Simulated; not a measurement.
# Mn2P2Li2, B3LYP: a self-consistent calculation at fixed positions

Program: an electronic-structure code (development build), plane waves with its own PAW datasets. The cell matches entry 1534138 of the Crystallography Open Database, at 0.977 times its volume per atom.

## Input

Lengths are in Å, energies in eV and positions fractional. Keys for the starting density, mixing and convergence are left out.

```yaml
crystal:
  lattice:
    - [4.101062, 0.0, 0.0]
    - [0.0, 4.101062, 0.0]
    - [0.0, 0.0, 5.910967]
  atoms:
    - { symbol: Mn, position: [0.0, 0.0, 0.0], spin: 4.5 }
    - { symbol: Mn, position: [0.5, 0.5, 0.0], spin: -4.5 }
    - { symbol: P, position: [0.0, 0.5, 0.7638], spin: 0.0 }
    - { symbol: P, position: [0.5, 0.0, 0.2362], spin: 0.0 }
    - { symbol: Li, position: [0.0, 0.0, 0.5], spin: 0.0 }
    - { symbol: Li, position: [0.5, 0.5, 0.5], spin: 0.0 }
kpoints:
  mp_grid: { grid: [3, 3, 2], shift: [0, 0, 0] }
magnetization:
  spin_polarized: true
scf:
  occupations: { method: gaussian, width: 0.0203 }
hamiltonian:
  pseudopotentials: { kind: paw }
  xc: b3lyp
basis:
  ecutwfc: 420
```

## Result

The hybrid ran on the mesh above. Its free energy and density were then corrected to a 5×5×3 mesh, by adding the change that a BLYP run showed between the two meshes.

- Free energy: -9744.4782 eV per cell, -1624.0797 eV per atom (its zero depends on the PAW datasets)
- Valence electrons: 46
- k-points at the start of the run: 6
- Spin: collinear
- Total spin moment of the cell: about 0.0 μB

Electrons near each atom are the smooth valence density's integral over a sphere (radii in Å: Mn 1.40, P 1.39, Li 1.40). The spheres may overlap, only waves up to 11 Å⁻¹ are summed, and the values aren't ionic charges. The spin moments are the program's own, from other spheres that don't overlap.

| Atom | Electrons | Spin moment, μB |
|---|---|---|
| Mn 1 | 14.27 | 4.00 |
| Mn 2 | 14.27 | -4.00 |
| P 3 | 4.78 | 0.00 |
| P 4 | 4.78 | 0.00 |
| Li 5 | 2.80 | -0.01 |
| Li 6 | 2.80 | 0.01 |

Long-wave Fourier components of the smooth valence density, as its integral over the cell times exp(-iG·r), in electrons:

| h k l | d, Å | Re | Im |
|---|---|---|---|
| 0 0 1 | 5.911 | 22.4 | 0.00 |
| 0 1 1 | 3.369 | 0.00 | -4.70 |
| 0 1 -1 | 3.369 | 0.00 | 4.70 |
| 1 0 1 | 3.369 | 0.00 | 4.70 |
| 1 0 -1 | 3.369 | 0.00 | -4.70 |
| 0 0 2 | 2.955 | 20.7 | 0.00 |
| 1 1 0 | 2.900 | 20.4 | 0.00 |
| 1 -1 0 | 2.900 | 20.4 | 0.00 |
| 1 1 1 | 2.603 | 15.2 | 0.00 |
| 1 1 -1 | 2.603 | 15.2 | 0.00 |
| 1 -1 1 | 2.603 | 15.2 | 0.00 |
| 1 -1 -1 | 2.603 | 15.2 | 0.00 |
| 0 1 2 | 2.398 | 0.00 | -0.37 |
| 0 1 -2 | 2.398 | 0.00 | 0.37 |

This state isn't known to be the ground state.
